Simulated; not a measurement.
# Al2O2Cl2, a composed functional: a self-consistent calculation at fixed positions

Program: an electronic-structure code (development build), plane waves with its own PAW datasets. The cell is a slab in vacuum. It was generated, and needn't be a real material.

## Input

Lengths are in Å, energies in eV and positions fractional. Keys for the starting density, mixing and convergence are left out.

```yaml
crystal:
  lattice:
    - [5.140321, 0.0, 0.0]
    - [2.631332, 8.267183, 0.0]
    - [0.0, 0.0, 18.80095701]
  atoms:
    - { symbol: Al, position: [0.173241, 0.977703, 0.48139388] }
    - { symbol: Al, position: [0.613582, 0.103721, 0.46636395] }
    - { symbol: O, position: [0.354733, 0.134468, 0.52318823] }
    - { symbol: O, position: [0.891338, 0.027469, 0.54789536] }
    - { symbol: Cl, position: [0.048557, 0.713508, 0.45210465] }
    - { symbol: Cl, position: [0.754128, 0.327462, 0.48703986] }
kpoints:
  mp_grid: { grid: [4, 2, 1], shift: [0.5, 0.0, 0.0] }
magnetization:
  spin_polarized: false
scf:
  occupations: { method: fermi_dirac }
  lower_state_search: "off"
hamiltonian:
  pseudopotentials: { kind: paw }
  xc: { exchange: r2scan, correlation: pbesol }
efield:
  axis: 3
  dipole_correction: true
basis:
  ecutwfc: 500
```

## Result

- Free energy: -4396.4846 eV per cell, -732.7474 eV per atom (its zero depends on the PAW datasets)
- Energy extrapolated to zero smearing: -4396.3983 eV per cell
- Valence electrons: 32
- k-points at the start of the run: 4
- Spin: not polarised

Electrons near each atom are the smooth valence density's integral over a sphere (radii in Å: Al 1.40, O 0.95, Cl 1.28). The spheres may overlap, only waves up to 11 Å⁻¹ are summed, and the values aren't ionic charges.

| Atom | Electrons |
|---|---|
| Al 1 | 2.12 |
| Al 2 | 2.92 |
| O 3 | 5.65 |
| O 4 | 5.54 |
| Cl 5 | 6.09 |
| Cl 6 | 6.16 |

Long-wave Fourier components of the smooth valence density, as the integral over the cell of the density times exp(-iG·r), in electrons:

| h k l | d, Å | Re | Im |
|---|---|---|---|
| 0 0 1 | 18.801 | -30.6 | -0.71 |
| 0 0 2 | 9.400 | 26.9 | 1.07 |
| 0 1 0 | 8.267 | 8.93 | -5.85 |
| 0 1 1 | 7.568 | -6.34 | 8.49 |
| 0 1 -1 | 7.568 | -10.7 | 3.42 |
| 0 0 3 | 6.267 | -21.5 | -0.86 |
| 0 1 2 | 6.208 | 3.40 | -11.0 |
| 0 1 -2 | 6.208 | 11.4 | -1.40 |
| 0 1 3 | 4.994 | -0.58 | 12.9 |
| 0 1 -3 | 4.994 | -10.9 | -0.09 |
| 1 1 0 | 4.919 | 5.07 | 5.50 |
| 1 0 0 | 4.898 | 6.05 | 2.72 |
| 1 1 1 | 4.759 | -4.02 | -5.02 |
| 1 1 -1 | 4.759 | -5.50 | -5.09 |

This state isn't known to be the ground state.
